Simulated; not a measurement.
# Sr2Mn2F8, PBE +U: a self-consistent calculation at fixed positions

Program: an electronic-structure code (development build), plane waves with its own PAW datasets. The cell is a known structure type with other elements put in, then strained and with its atoms displaced. It was generated, and needn't be a real material.

## Input

Lengths are in Å, energies in eV and positions fractional. Keys for the starting density, mixing and convergence are left out.

```yaml
crystal:
  lattice:
    - [4.191675, 0.012807, 0.031721]
    - [2.072919, -7.497269, -0.035624]
    - [-0.04512, -0.040923, -5.981227]
  atoms:
    - { symbol: Sr, position: [0.8689, 0.318483, 0.553564] }
    - { symbol: Sr, position: [0.158523, 0.694601, 0.027437] }
    - { symbol: Mn, position: [0.436548, 0.173268, 0.996424] }
    - { symbol: Mn, position: [0.593776, 0.827422, 0.513651] }
    - { symbol: F, position: [0.322878, 0.320839, 0.280217] }
    - { symbol: F, position: [0.655009, 0.67649, 0.782667] }
    - { symbol: F, position: [0.290015, 0.405728, 0.805224] }
    - { symbol: F, position: [0.695597, 0.602509, 0.283456] }
    - { symbol: F, position: [0.460295, 0.081575, 0.649872] }
    - { symbol: F, position: [0.551866, 0.909583, 0.162129] }
    - { symbol: F, position: [0.921837, 0.161229, 0.980939] }
    - { symbol: F, position: [0.093221, 0.840727, 0.468226] }
kpoints:
  mp_grid: { grid: [5, 3, 3], shift: [0.5, 0.5, 0.5] }
magnetization:
  spin_polarized: true
scf:
  occupations: { method: fermi_dirac }
hamiltonian:
  pseudopotentials: { kind: paw }
  xc: pbe
  hubbard:
    projectors: all-electron-ortho-atomic
    sites: [{ species: Mn, l: d, u_eff: 2.88 }]
basis:
  ecutwfc: 420
```

## Result

- Free energy: -21366.6311 eV per cell, -1780.5526 eV per atom (its zero depends on the PAW datasets)
- Energy extrapolated to zero smearing: -21366.6311 eV per cell
- Valence electrons: 106
- k-points at the start of the run: 23
- Spin: collinear
- Total spin moment of the cell: about 0.0 μB

Electrons near each atom are the smooth valence density's integral over a sphere (radii in Å: Sr 1.40, Mn 1.40, F 0.96). The spheres may overlap, only waves up to 11 Å⁻¹ are summed, and the values aren't ionic charges. The spin moments are the program's own, from other spheres that don't overlap.

| Atom | Electrons | Spin moment, μB |
|---|---|---|
| Sr 1 | 7.92 | 0.00 |
| Sr 2 | 7.93 | 0.00 |
| Mn 3 | 14.17 | -4.11 |
| Mn 4 | 14.24 | 4.03 |
| F 5 | 6.71 | -0.04 |
| F 6 | 6.74 | 0.04 |
| F 7 | 6.73 | -0.03 |
| F 8 | 6.70 | 0.03 |
| F 9 | 6.72 | 0.01 |
| F 10 | 6.71 | 0.00 |
| F 11 | 6.72 | -0.06 |
| F 12 | 6.71 | 0.06 |

Long-wave Fourier components of the smooth valence density, as its integral over the cell times exp(-iG·r), in electrons:

| h k l | d, Å | Re | Im |
|---|---|---|---|
| 0 1 0 | 7.503 | 8.35 | 0.76 |
| 0 0 1 | 5.980 | 1.00 | 1.46 |
| 0 1 1 | 4.708 | 4.61 | -17.0 |
| 0 1 -1 | 4.646 | -6.44 | -16.4 |
| 1 0 0 | 4.043 | -24.4 | 0.67 |
| 1 1 0 | 4.030 | -25.3 | 0.03 |
| 0 2 0 | 3.752 | -24.2 | 0.79 |
| 1 0 -1 | 3.378 | -1.24 | -11.0 |
| 1 1 -1 | 3.359 | 2.45 | 15.5 |
| 1 1 1 | 3.326 | 2.10 | 14.5 |
| 1 0 1 | 3.321 | -0.86 | -12.1 |
| 1 -1 0 | 3.222 | 3.62 | 2.26 |
| 1 2 0 | 3.203 | 6.17 | 2.17 |
| 0 2 1 | 3.198 | 5.12 | -27.7 |

This state isn't known to be the ground state.
